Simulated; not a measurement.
# GeI3Mn, PBE: a self-consistent calculation at fixed positions

Program: an electronic-structure code (development build), plane waves with its own PAW datasets. The cell is a known structure type with other elements put in, at an estimated volume. It was generated, and needn't be a real material.

## Input

Lengths are in Å, energies in eV and positions fractional. Keys for the starting density, mixing and convergence are left out.

```yaml
crystal:
  lattice:
    - [6.194956, 0.0, 0.0]
    - [0.0, 6.194956, 0.0]
    - [0.0, 0.0, 6.194956]
  atoms:
    - { symbol: Ge, position: [0.5, 0.5, 0.5] }
    - { symbol: I, position: [0.0, 0.5, 0.5] }
    - { symbol: I, position: [0.5, 0.0, 0.5] }
    - { symbol: I, position: [0.5, 0.5, 0.0] }
    - { symbol: Mn, position: [0.0, 0.0, 0.0] }
kpoints:
  mp_grid: { grid: [3, 3, 3], shift: [0.5, 0.5, 0.5] }
magnetization:
  spin_polarized: false
scf:
  occupations: { method: fermi_dirac }
  lower_state_search: "off"
hamiltonian:
  pseudopotentials: { kind: paw }
  xc: pbe
basis:
  ecutwfc: 420
```

## Result

- Free energy: -30726.3561 eV per cell, -6145.2712 eV per atom (its zero depends on the PAW datasets)
- Energy extrapolated to zero smearing: -30726.0058 eV per cell
- Valence electrons: 80
- k-points at the start of the run: 4
- Spin: not polarised

Electrons near each atom are the smooth valence density's integral over a sphere (radii in Å: Ge 1.40, I 1.40, Mn 1.40). The spheres may overlap, only waves up to 11 Å⁻¹ are summed, and the values aren't ionic charges.

| Atom | Electrons |
|---|---|
| Ge 1 | 12.29 |
| I 2 | 15.05 |
| I 3 | 15.05 |
| I 4 | 15.05 |
| Mn 5 | 13.55 |

Long-wave Fourier components of the smooth valence density, as its integral over the cell times exp(-iG·r), in electrons:

| h k l | d, Å | Re | Im |
|---|---|---|---|
| 0 0 1 | 6.195 | -13.9 | 0.00 |
| 0 1 0 | 6.195 | -13.9 | 0.00 |
| 1 0 0 | 6.195 | -13.9 | 0.00 |
| 0 1 1 | 4.380 | 10.3 | 0.00 |
| 0 1 -1 | 4.380 | 10.3 | 0.00 |
| 1 0 1 | 4.380 | 10.3 | 0.00 |
| 1 0 -1 | 4.380 | 10.3 | 0.00 |
| 1 1 0 | 4.380 | 10.3 | 0.00 |
| 1 -1 0 | 4.380 | 10.3 | 0.00 |
| 1 1 1 | 3.577 | 35.6 | 0.00 |
| 1 1 -1 | 3.577 | 35.6 | 0.00 |
| 1 -1 1 | 3.577 | 35.6 | 0.00 |
| 1 -1 -1 | 3.577 | 35.6 | 0.00 |
| 0 0 2 | 3.098 | 51.4 | 0.00 |

This state isn't known to be the ground state.
